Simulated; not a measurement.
# In2Te4Li2, a composed functional: a self-consistent calculation at fixed positions

Program: an electronic-structure code (development build), plane waves with its own PAW datasets. The cell is a known structure type with other elements put in, at an estimated volume, with no exact symmetry. It was generated, and needn't be a real material.

## Input

Lengths are in Å, energies in eV and positions fractional. Keys for the starting density, mixing and convergence are left out.

```yaml
crystal:
  lattice:
    - [-4.02713596, 3.99030926, 3.47293567]
    - [4.01900639, -4.01642955, 3.4936777]
    - [4.04997455, 4.03926814, -3.50305056]
  atoms:
    - { symbol: In, position: [0.764142, 0.274511, 0.498426] }
    - { symbol: In, position: [0.237289, 0.750206, 0.508495] }
    - { symbol: Te, position: [0.673318, 0.175508, 0.826891] }
    - { symbol: Te, position: [0.166549, 0.317034, 0.496149] }
    - { symbol: Te, position: [0.325567, 0.82817, 0.155747] }
    - { symbol: Te, position: [0.83715, 0.686153, 0.526842] }
    - { symbol: Li, position: [0.256959, 0.253292, 0.002304] }
    - { symbol: Li, position: [0.727274, 0.734639, 0.997882] }
kpoints:
  mp_grid: { grid: [4, 4, 3], shift: [0.5, 0.5, 0.0] }
magnetization:
  spin_polarized: false
scf:
  occupations: { method: gaussian, width: 0.2315 }
  lower_state_search: "off"
hamiltonian:
  pseudopotentials: { kind: paw }
  xc:
    exchange: { pbe: { weight: 1.0, kappa: 0.97, mu: 0.1633 } }
    correlation: pbesol
basis:
  ecutwfc: 420
```

## Result

- Free energy: -39296.3805 eV per cell, -4912.0476 eV per atom (its zero depends on the PAW datasets)
- Energy extrapolated to zero smearing: -39296.3805 eV per cell
- Valence electrons: 96
- k-points at the start of the run: 24
- Spin: not polarised

Electrons near each atom are the smooth valence density's integral over a sphere (radii in Å: In 1.40, Te 1.40, Li 1.40). The spheres may overlap, only waves up to 11 Å⁻¹ are summed, and the values aren't ionic charges.

| Atom | Electrons |
|---|---|
| In 1 | 11.82 |
| In 2 | 11.73 |
| Te 3 | 14.27 |
| Te 4 | 14.26 |
| Te 5 | 14.21 |
| Te 6 | 14.34 |
| Li 7 | 2.23 |
| Li 8 | 2.23 |

Long-wave Fourier components of the smooth valence density, as the integral over the cell of the density times exp(-iG·r), in electrons:

| h k l | d, Å | Re | Im |
|---|---|---|---|
| 0 0 1 | 5.708 | -30.0 | 3.16 |
| 1 -1 0 | 5.676 | -28.2 | -1.94 |
| 0 1 -1 | 5.282 | 1.00 | 1.60 |
| 1 0 -1 | 5.279 | -0.11 | -1.45 |
| 0 1 0 | 5.267 | -0.23 | 0.07 |
| 1 0 0 | 5.243 | 2.66 | -0.24 |
| 1 -1 -1 | 4.034 | -4.71 | 1.18 |
| 1 -1 1 | 4.015 | -1.01 | 1.01 |
| 1 1 -1 | 3.483 | 22.3 | 0.41 |
| 1 0 -2 | 3.215 | 28.7 | -1.11 |
| 0 1 -2 | 3.210 | -33.3 | 0.97 |
| 0 1 1 | 3.200 | 26.5 | 0.25 |
| 1 -2 0 | 3.198 | -27.7 | -0.26 |
| 1 -2 1 | 3.196 | 28.5 | -0.64 |

This state isn't known to be the ground state.
